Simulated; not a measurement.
# Li2P2S6, r2SCAN: a self-consistent calculation at fixed positions

Program: an electronic-structure code (development build), plane waves with its own PAW datasets. The cell is a known structure type with other elements put in, at an estimated volume. It was generated, and needn't be a real material.

## Input

Lengths are in Å, energies in eV and positions fractional. Keys for the starting density, mixing and convergence are left out.

```yaml
crystal:
  lattice:
    - [2.944204, 5.099509, 0.0]
    - [-2.944204, 5.099509, 0.0]
    - [-2.944204, 1.699833, 6.146376]
  atoms:
    - { symbol: Li, position: [0.3291, 0.3418, 0.9873] }
    - { symbol: Li, position: [0.67128, 0.65744, 0.01394] }
    - { symbol: P, position: [0.0567, 0.8866, 0.17] }
    - { symbol: P, position: [0.9424, 0.1152, 0.8271] }
    - { symbol: S, position: [0.7651, 0.1362, 0.2603] }
    - { symbol: S, position: [0.0987, 0.5048, 0.2603] }
    - { symbol: S, position: [0.3965, 0.8384, 0.2603] }
    - { symbol: S, position: [0.2303, 0.8648, 0.7413] }
    - { symbol: S, position: [0.9049, 0.489, 0.7413] }
    - { symbol: S, position: [0.6061, 0.1636, 0.7413] }
kpoints:
  mp_grid: { grid: [4, 4, 3], shift: [0.0, 0.5, 0.5] }
magnetization:
  spin_polarized: false
scf:
  occupations: { method: gaussian, width: 0.2168 }
  lower_state_search: "off"
hamiltonian:
  pseudopotentials: { kind: paw }
  xc: r2scan
basis:
  ecutwfc: 500
```

## Result

- Free energy: -7367.7821 eV per cell, -736.7782 eV per atom (its zero depends on the PAW datasets)
- Energy extrapolated to zero smearing: -7367.6861 eV per cell
- Valence electrons: 52
- k-points at the start of the run: 24
- Spin: not polarised

Electrons near each atom are the smooth valence density's integral over a sphere (radii in Å: Li 1.40, P 1.39, S 1.32). The spheres may overlap, only waves up to 11 Å⁻¹ are summed, and the values aren't ionic charges.

| Atom | Electrons |
|---|---|
| Li 1 | 2.79 |
| Li 2 | 2.77 |
| P 3 | 6.12 |
| P 4 | 6.29 |
| S 5 | 5.50 |
| S 6 | 5.50 |
| S 7 | 5.50 |
| S 8 | 5.54 |
| S 9 | 5.54 |
| S 10 | 5.54 |

Long-wave Fourier components of the smooth valence density, as its integral over the cell times exp(-iG·r), in electrons:

| h k l | d, Å | Re | Im |
|---|---|---|---|
| 0 0 1 | 6.146 | 6.85 | 0.03 |
| 0 1 1 | 4.915 | 5.17 | 0.02 |
| 1 0 0 | 4.915 | 5.17 | 0.01 |
| 1 1 0 | 4.915 | 5.17 | -0.01 |
| 0 1 0 | 4.462 | 3.59 | -0.24 |
| 1 0 -1 | 4.462 | 3.59 | -0.25 |
| 1 1 1 | 4.462 | 3.59 | 0.25 |
| 1 1 -1 | 3.420 | -2.25 | -0.20 |
| 0 1 2 | 3.420 | -2.25 | 0.20 |
| 1 0 1 | 3.420 | -2.25 | 0.20 |
| 0 0 2 | 3.073 | -14.2 | 0.10 |
| 0 1 -1 | 2.988 | -3.87 | -0.01 |
| 1 0 -2 | 2.988 | -3.87 | -0.01 |
| 1 1 2 | 2.988 | -3.87 | 0.01 |

This state isn't known to be the ground state.
